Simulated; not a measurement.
# Ni2Ga4, PBE: a self-consistent calculation at fixed positions

Program: an electronic-structure code (development build), plane waves with its own PAW datasets. The cell is a known structure type with other elements put in, then strained and with its atoms displaced. It was generated, and needn't be a real material.

## Input

Lengths are in Å, energies in eV and positions fractional. Keys for the starting density, mixing and convergence are left out.

```yaml
crystal:
  lattice:
    - [5.261563, -0.000382, 0.003551]
    - [-0.000382, 5.260337, -0.004241]
    - [0.002355, -0.002813, 3.487548]
  atoms:
    - { symbol: Ni, position: [0.967085, 0.016515, 0.080385] }
    - { symbol: Ni, position: [0.507374, 0.522264, 0.497343] }
    - { symbol: Ga, position: [0.318298, 0.3103, 0.035506] }
    - { symbol: Ga, position: [0.160177, 0.837887, 0.514186] }
    - { symbol: Ga, position: [0.686575, 0.684289, 0.002919] }
    - { symbol: Ga, position: [0.766857, 0.182141, 0.492653] }
kpoints:
  mp_grid: { grid: [4, 4, 5], shift: [0.0, 0.0, 0.0] }
magnetization:
  spin_polarized: false
scf:
  occupations: { method: fermi_dirac, width: 0.149 }
  lower_state_search: "off"
hamiltonian:
  pseudopotentials: { kind: paw }
  xc: pbe
basis:
  ecutwfc: 420
```

## Result

- Free energy: -26810.0324 eV per cell, -4468.3387 eV per atom (its zero depends on the PAW datasets)
- Energy extrapolated to zero smearing: -26809.9167 eV per cell
- Valence electrons: 88
- k-points at the start of the run: 42
- Spin: not polarised

Electrons near each atom are the smooth valence density's integral over a sphere (radii in Å: Ni 1.38, Ga 1.40). The spheres may overlap, only waves up to 11 Å⁻¹ are summed, and the values aren't ionic charges.

| Atom | Electrons |
|---|---|
| Ni 1 | 18.54 |
| Ni 2 | 18.37 |
| Ga 3 | 12.12 |
| Ga 4 | 12.30 |
| Ga 5 | 12.42 |
| Ga 6 | 12.55 |

Long-wave Fourier components of the smooth valence density, as its integral over the cell times exp(-iG·r), in electrons:

| h k l | d, Å | Re | Im |
|---|---|---|---|
| 1 0 0 | 5.262 | -2.18 | 5.95 |
| 0 1 0 | 5.260 | 1.96 | -0.22 |
| 1 -1 0 | 3.720 | 36.2 | 1.38 |
| 1 1 0 | 3.720 | 35.3 | 2.02 |
| 0 0 1 | 3.487 | -2.04 | -9.31 |
| 0 1 -1 | 2.909 | 13.3 | 2.84 |
| 1 0 1 | 2.909 | 13.0 | -4.20 |
| 1 0 -1 | 2.905 | 11.4 | 5.66 |
| 0 1 1 | 2.905 | 6.53 | -7.68 |
| 2 0 0 | 2.631 | 1.10 | -1.58 |
| 0 2 0 | 2.630 | 3.54 | -5.30 |
| 1 -1 1 | 2.547 | 27.4 | -3.13 |
| 1 1 -1 | 2.544 | -30.4 | 5.13 |
| 1 1 1 | 2.544 | -26.6 | -3.97 |

This state isn't known to be the ground state.
